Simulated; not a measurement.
# NdO6C3H3, PBE: a self-consistent calculation at fixed positions

Program: an electronic-structure code (development build), plane waves with its own PAW datasets. The cell matches entry 7004547 of the Crystallography Open Database, at 1.022 times its volume per atom.

## Input

Lengths are in Å, energies in eV and positions fractional. Keys for the starting density, mixing and convergence are left out.

```yaml
crystal:
  lattice:
    - [5.335228, 3.080294, 1.364655]
    - [-5.335228, 3.080294, 1.364655]
    - [0.0, -6.160588, 1.364655]
  atoms:
    - { symbol: Nd, position: [0.7992, 0.7993, 0.7992] }
    - { symbol: O, position: [0.21141, 0.21139, 0.4659] }
    - { symbol: O, position: [0.4659, 0.21141, 0.21139] }
    - { symbol: O, position: [0.21139, 0.4659, 0.21141] }
    - { symbol: O, position: [0.9155, 0.5133, 0.9155] }
    - { symbol: O, position: [0.9155, 0.9155, 0.5133] }
    - { symbol: O, position: [0.5133, 0.9155, 0.9155] }
    - { symbol: C, position: [0.18558, 0.64424, 0.18558] }
    - { symbol: C, position: [0.18558, 0.18558, 0.64424] }
    - { symbol: C, position: [0.64424, 0.18558, 0.18558] }
    - { symbol: H, position: [0.414154, 0.931407, 0.414154] }
    - { symbol: H, position: [0.414154, 0.414154, 0.931407] }
    - { symbol: H, position: [0.931407, 0.414154, 0.414154] }
kpoints:
  mp_grid: { grid: [5, 5, 5], shift: [0.0, 0.0, 0.0] }
magnetization:
  spin_polarized: false
scf:
  occupations: { method: methfessel_paxton, width: 0.2355 }
  lower_state_search: "off"
hamiltonian:
  pseudopotentials: { kind: paw }
  xc: pbe
basis:
  ecutwfc: 420
```

## Result

- Free energy: -11537.4480 eV per cell, -887.4960 eV per atom (its zero depends on the PAW datasets)
- Energy extrapolated to zero smearing: -11537.4120 eV per cell
- Valence electrons: 65
- k-points at the start of the run: 63
- Spin: not polarised

Electrons near each atom are the smooth valence density's integral over a sphere (radii in Å: Nd 1.40, O 0.95, C 1.06, H 0.66). The spheres may overlap, only waves up to 11 Å⁻¹ are summed, and the values aren't ionic charges.

| Atom | Electrons |
|---|---|
| Nd 1 | 11.35 |
| O 2 | 5.96 |
| O 3 | 5.96 |
| O 4 | 5.96 |
| O 5 | 5.96 |
| O 6 | 5.96 |
| O 7 | 5.96 |
| C 8 | 5.57 |
| C 9 | 5.57 |
| C 10 | 5.57 |
| H 11 | 0.90 |
| H 12 | 0.90 |
| H 13 | 0.90 |

Long-wave Fourier components of the smooth valence density, as its integral over the cell times exp(-iG·r), in electrons:

| h k l | d, Å | Re | Im |
|---|---|---|---|
| 1 -1 0 | 5.335 | 8.37 | 0.01 |
| 0 1 -1 | 5.335 | 8.37 | -0.01 |
| 1 0 -1 | 5.335 | 8.37 | 0.00 |
| 0 1 0 | 3.743 | 3.47 | -0.61 |
| 1 0 0 | 3.743 | 3.46 | -0.61 |
| 0 0 1 | 3.743 | 3.46 | -0.61 |
| 1 -2 1 | 3.080 | -7.00 | -1.57 |
| 2 -1 -1 | 3.080 | -7.00 | 1.58 |
| 1 1 -2 | 3.080 | -7.00 | -1.58 |
| 1 -1 1 | 3.064 | -14.4 | 8.84 |
| 1 -1 -1 | 3.064 | -14.4 | -8.84 |
| 1 1 -1 | 3.064 | -14.4 | 8.84 |
| 2 -2 0 | 2.668 | 15.2 | 0.01 |
| 0 2 -2 | 2.668 | 15.2 | -0.01 |

This state isn't known to be the ground state.
